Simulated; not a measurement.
# F6Rb2Co, PBE: a self-consistent calculation at fixed positions

Program: an electronic-structure code (development build), plane waves with its own PAW datasets. The cell is strained, with displaced atoms. It was generated, and needn't be a real material.

## Input

Lengths are in Å, energies in eV and positions fractional. Keys for the starting density, mixing and convergence are left out.

```yaml
crystal:
  lattice:
    - [0.125419, 4.267386, 4.259965]
    - [4.188514, 0.057737, 4.327646]
    - [4.130474, 4.277027, 0.115777]
  atoms:
    - { symbol: F, position: [0.799693, 0.182444, 0.184801] }
    - { symbol: F, position: [0.201167, 0.7886, 0.171] }
    - { symbol: F, position: [0.233667, 0.781286, 0.755873] }
    - { symbol: F, position: [0.806733, 0.181341, 0.793734] }
    - { symbol: F, position: [0.161002, 0.196597, 0.809171] }
    - { symbol: F, position: [0.806505, 0.816174, 0.194139] }
    - { symbol: Rb, position: [0.280356, 0.241496, 0.206825] }
    - { symbol: Rb, position: [0.744622, 0.776482, 0.771796] }
    - { symbol: Co, position: [0.01719, 0.997407, 0.983413] }
kpoints:
  mp_grid: { grid: [4, 4, 4], shift: [0.5, 0.5, 0.5] }
magnetization:
  spin_polarized: false
scf:
  occupations: { method: fermi_dirac }
  lower_state_search: "off"
hamiltonian:
  pseudopotentials: { kind: paw }
  xc: pbe
basis:
  ecutwfc: 420
```

## Result

- Free energy: -16510.3777 eV per cell, -1834.4864 eV per atom (its zero depends on the PAW datasets)
- Energy extrapolated to zero smearing: -16510.2501 eV per cell
- Valence electrons: 77
- k-points at the start of the run: 32
- Spin: not polarised

Electrons near each atom are the smooth valence density's integral over a sphere (radii in Å: F 0.96, Rb 1.40, Co 1.39). The spheres may overlap, only waves up to 11 Å⁻¹ are summed, and the values aren't ionic charges.

| Atom | Electrons |
|---|---|
| F 1 | 6.89 |
| F 2 | 6.89 |
| F 3 | 6.71 |
| F 4 | 6.80 |
| F 5 | 7.08 |
| F 6 | 6.83 |
| Rb 7 | 7.47 |
| Rb 8 | 7.47 |
| Co 9 | 23.07 |

Long-wave Fourier components of the smooth valence density, as its integral over the cell times exp(-iG·r), in electrons:

| h k l | d, Å | Re | Im |
|---|---|---|---|
| 1 1 1 | 4.954 | 26.7 | 2.52 |
| 0 1 0 | 4.865 | 28.9 | 0.92 |
| 0 0 1 | 4.774 | 29.1 | 2.72 |
| 1 0 0 | 4.757 | 25.4 | -1.19 |
| 1 0 1 | 4.243 | 17.9 | 1.42 |
| 1 1 0 | 4.233 | 19.0 | 0.76 |
| 0 1 1 | 4.093 | 17.2 | 0.29 |
| 2 1 1 | 3.013 | 16.6 | -3.68 |
| 1 2 1 | 3.009 | 15.1 | -0.41 |
| 0 1 -1 | 2.980 | 15.0 | -2.50 |
| 1 1 2 | 2.969 | 14.3 | -3.87 |
| 1 -1 0 | 2.923 | 12.9 | 2.91 |
| 1 0 -1 | 2.880 | 13.2 | -3.08 |
| 2 2 1 | 2.588 | 10.6 | -0.52 |

This state isn't known to be the ground state.
